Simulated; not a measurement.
# NdRu3, PBE +U with spin-orbit coupling: a self-consistent calculation at fixed positions

Program: an electronic-structure code (development build), plane waves with its own PAW datasets. The cell is a known structure type with other elements put in, at an estimated volume. It was generated, and needn't be a real material.

## Input

Lengths are in Å, energies in eV and positions fractional. Keys for the starting density, mixing and convergence are left out.

```yaml
crystal:
  lattice:
    - [3.784675, 0.0, 0.0]
    - [0.0, 3.784675, 0.0]
    - [0.0, 0.0, 3.784675]
  atoms:
    - { symbol: Nd, position: [0.0, 0.0, 0.0] }
    - { symbol: Ru, position: [0.0, 0.5, 0.5] }
    - { symbol: Ru, position: [0.5, 0.0, 0.5] }
    - { symbol: Ru, position: [0.5, 0.5, 0.0] }
kpoints:
  mp_grid: { grid: [5, 5, 5], shift: [0.0, 0.0, 0.0] }
magnetization:
  noncollinear: true
  spin_orbit: true
scf:
  occupations: { method: methfessel_paxton, width: 0.0196 }
hamiltonian:
  pseudopotentials: { kind: paw_fr }
  xc: pbe
  hubbard:
    projectors: all-electron-ortho-atomic
    sites: [{ species: Ru, l: d, u_eff: 2.03 }]
basis:
  ecutwfc: 420
```

## Result

- Free energy: -24970.6692 eV per cell, -6242.6673 eV per atom (its zero depends on the PAW datasets)
- Energy extrapolated to zero smearing: -24970.6691 eV per cell
- Valence electrons: 62
- k-points at the start of the run: 10
- Spin: spinor wavefunctions, with every site's spin moment under 0.01 μB

Electrons near each atom are the smooth valence density's integral over a sphere (radii in Å: Nd 1.40, Ru 1.40). The spheres may overlap, only waves up to 11 Å⁻¹ are summed, and the values aren't ionic charges.

| Atom | Electrons |
|---|---|
| Nd 1 | 12.53 |
| Ru 2 | 15.73 |
| Ru 3 | 15.73 |
| Ru 4 | 15.73 |

Eigenvalues of the Hubbard occupation matrices (spin and orbital together):

- Ru 2 4d: 0.67 0.67 0.68 0.68 0.69 0.69 0.79 0.79 0.80 0.80
- Ru 3 4d: 0.67 0.67 0.68 0.68 0.69 0.69 0.79 0.79 0.80 0.80
- Ru 4 4d: 0.67 0.67 0.68 0.68 0.69 0.69 0.79 0.79 0.80 0.80

Long-wave Fourier components of the smooth valence density, as its integral over the cell times exp(-iG·r), in electrons:

| h k l | d, Å | Re | Im |
|---|---|---|---|
| 0 0 1 | 3.785 | -3.02 | 0.00 |
| 0 1 0 | 3.785 | -3.02 | 0.00 |
| 1 0 0 | 3.785 | -3.02 | 0.00 |
| 0 1 1 | 2.676 | -3.10 | 0.00 |
| 0 1 -1 | 2.676 | -3.10 | 0.00 |
| 1 0 1 | 2.676 | -3.10 | 0.00 |
| 1 0 -1 | 2.676 | -3.10 | 0.00 |
| 1 1 0 | 2.676 | -3.10 | 0.00 |
| 1 -1 0 | 2.676 | -3.10 | 0.00 |
| 1 1 1 | 2.185 | 23.7 | 0.00 |
| 1 1 -1 | 2.185 | 23.7 | 0.00 |
| 1 -1 1 | 2.185 | 23.7 | 0.00 |
| 1 -1 -1 | 2.185 | 23.7 | 0.00 |
| 0 0 2 | 1.892 | 18.2 | 0.00 |

A later search on this cell and these settings reached a lower state, so the state above isn't the ground state. An open f shell has many self-consistent states, and a run often ends in a higher one.
